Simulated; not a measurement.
# ErBi, r2SCAN: a self-consistent calculation at fixed positions

Program: an electronic-structure code (development build), plane waves with its own PAW datasets. The cell is a known structure type with other elements put in, at an estimated volume. It was generated, and needn't be a real material.

## Input

Lengths are in Å, energies in eV and positions fractional. Keys for the starting density, mixing and convergence are left out.

```yaml
crystal:
  lattice:
    - [0.0, 3.118919, 3.118919]
    - [3.118919, 0.0, 3.118919]
    - [3.118919, 3.118919, 0.0]
  atoms:
    - { symbol: Er, position: [0.0, 0.0, 0.0] }
    - { symbol: Bi, position: [0.5, 0.5, 0.5] }
kpoints:
  mp_grid: { grid: [5, 5, 5], shift: [0.0, 0.0, 0.0] }
magnetization:
  spin_polarized: false
scf:
  occupations: { method: fermi_dirac, width: 0.0279 }
hamiltonian:
  pseudopotentials: { kind: paw }
  xc: r2scan
basis:
  ecutwfc: 500
```

## Result

- Free energy: -24509.3679 eV per cell, -12254.6839 eV per atom (its zero depends on the PAW datasets)
- Energy extrapolated to zero smearing: -24509.3289 eV per cell
- Valence electrons: 37
- k-points at the start of the run: 63 (the crystal's symmetry wasn't imposed)
- Spin: not polarised

Electrons near each atom are the smooth valence density's integral over a sphere (radii in Å: Er 1.40, Bi 1.40). The spheres may overlap, only waves up to 11 Å⁻¹ are summed, and the values aren't ionic charges.

| Atom | Electrons |
|---|---|
| Er 1 | 19.94 |
| Bi 2 | 13.10 |

Long-wave Fourier components of the smooth valence density, as its integral over the cell times exp(-iG·r), in electrons:

| h k l | d, Å | Re | Im |
|---|---|---|---|
| 0 0 1 | 3.601 | 6.59 | 0.00 |
| 0 1 0 | 3.601 | 6.60 | 0.00 |
| 1 0 0 | 3.601 | 6.60 | 0.00 |
| 1 1 1 | 3.601 | 6.59 | 0.00 |
| 0 1 1 | 3.119 | 23.1 | 0.00 |
| 1 0 1 | 3.119 | 23.1 | 0.00 |
| 1 1 0 | 3.119 | 23.1 | 0.00 |
| 0 1 -1 | 2.205 | 16.5 | 0.00 |
| 1 0 -1 | 2.205 | 16.5 | 0.00 |
| 1 1 2 | 2.205 | 16.5 | 0.00 |
| 1 -1 0 | 2.205 | 16.5 | 0.00 |
| 1 2 1 | 2.205 | 16.5 | 0.00 |
| 2 1 1 | 2.205 | 16.5 | 0.00 |
| 0 1 2 | 1.881 | 5.80 | 0.00 |

This state isn't known to be the ground state.
